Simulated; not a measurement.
# Ga2Na2P4K4, PBE: a self-consistent calculation at fixed positions

Program: an electronic-structure code (development build), plane waves with its own PAW datasets. The cell is a known structure type with other elements put in, at an estimated volume. It was generated, and needn't be a real material.

## Input

Lengths are in Å, energies in eV and positions fractional. Keys for the starting density, mixing and convergence are left out.

```yaml
crystal:
  lattice:
    - [0.0, 0.0, 6.426675]
    - [6.58261, 0.0, 0.0]
    - [3.291305, 7.238954, -3.213337]
  atoms:
    - { symbol: Ga, position: [0.75, 0.5, 0.0] }
    - { symbol: Ga, position: [0.25, 0.5, 0.0] }
    - { symbol: Na, position: [0.25, 0.0, 0.0] }
    - { symbol: Na, position: [0.75, 0.0, 0.0] }
    - { symbol: P, position: [0.59463, 0.60684, 0.18926] }
    - { symbol: P, position: [0.40537, 0.39316, 0.81074] }
    - { symbol: P, position: [0.90537, 0.7961, 0.81074] }
    - { symbol: P, position: [0.09463, 0.2039, 0.18926] }
    - { symbol: K, position: [0.82584, 0.41583, 0.65168] }
    - { symbol: K, position: [0.17416, 0.58417, 0.34832] }
    - { symbol: K, position: [0.67416, 0.06751, 0.34832] }
    - { symbol: K, position: [0.32584, 0.93249, 0.65168] }
kpoints:
  mp_grid: { grid: [3, 3, 3], shift: [0.0, 0.0, 0.0] }
magnetization:
  spin_polarized: false
scf:
  occupations: { method: cold, width: 0.0231 }
  lower_state_search: "off"
hamiltonian:
  pseudopotentials: { kind: paw }
  xc: pbe
basis:
  ecutwfc: 420
```

## Result

- Free energy: -19718.4201 eV per cell, -1643.2017 eV per atom (its zero depends on the PAW datasets)
- Energy extrapolated to zero smearing: -19718.4201 eV per cell
- Valence electrons: 100
- k-points at the start of the run: 8
- Spin: not polarised

Electrons near each atom are the smooth valence density's integral over a sphere (radii in Å: Ga 1.40, Na 1.40, P 1.39, K 1.40). The spheres may overlap, only waves up to 11 Å⁻¹ are summed, and the values aren't ionic charges.

| Atom | Electrons |
|---|---|
| Ga 1 | 12.04 |
| Ga 2 | 12.04 |
| Na 3 | 8.36 |
| Na 4 | 8.36 |
| P 5 | 4.45 |
| P 6 | 4.45 |
| P 7 | 4.45 |
| P 8 | 4.45 |
| K 9 | 7.84 |
| K 10 | 7.84 |
| K 11 | 7.84 |
| K 12 | 7.84 |

Long-wave Fourier components of the smooth valence density, as its integral over the cell times exp(-iG·r), in electrons:

| h k l | d, Å | Re | Im |
|---|---|---|---|
| 0 0 1 | 7.239 | 29.1 | 0.00 |
| 0 1 0 | 5.992 | -10.4 | 0.00 |
| 0 1 1 | 5.992 | -10.4 | 0.00 |
| 0 1 2 | 3.892 | -6.04 | 0.00 |
| 0 1 -1 | 3.892 | -6.04 | 0.00 |
| 1 -1 0 | 3.881 | -9.61 | 0.00 |
| 1 -1 -2 | 3.881 | 9.61 | 0.00 |
| 1 1 1 | 3.881 | 9.61 | 0.00 |
| 1 1 -1 | 3.881 | -9.61 | 0.00 |
| 0 0 2 | 3.619 | 18.8 | 0.00 |
| 0 2 1 | 3.291 | 3.83 | 0.00 |
| 2 0 -1 | 3.213 | -2.25 | 0.00 |
| 0 2 0 | 2.996 | 40.7 | 0.00 |
| 0 2 2 | 2.996 | 40.7 | 0.00 |

This state isn't known to be the ground state.
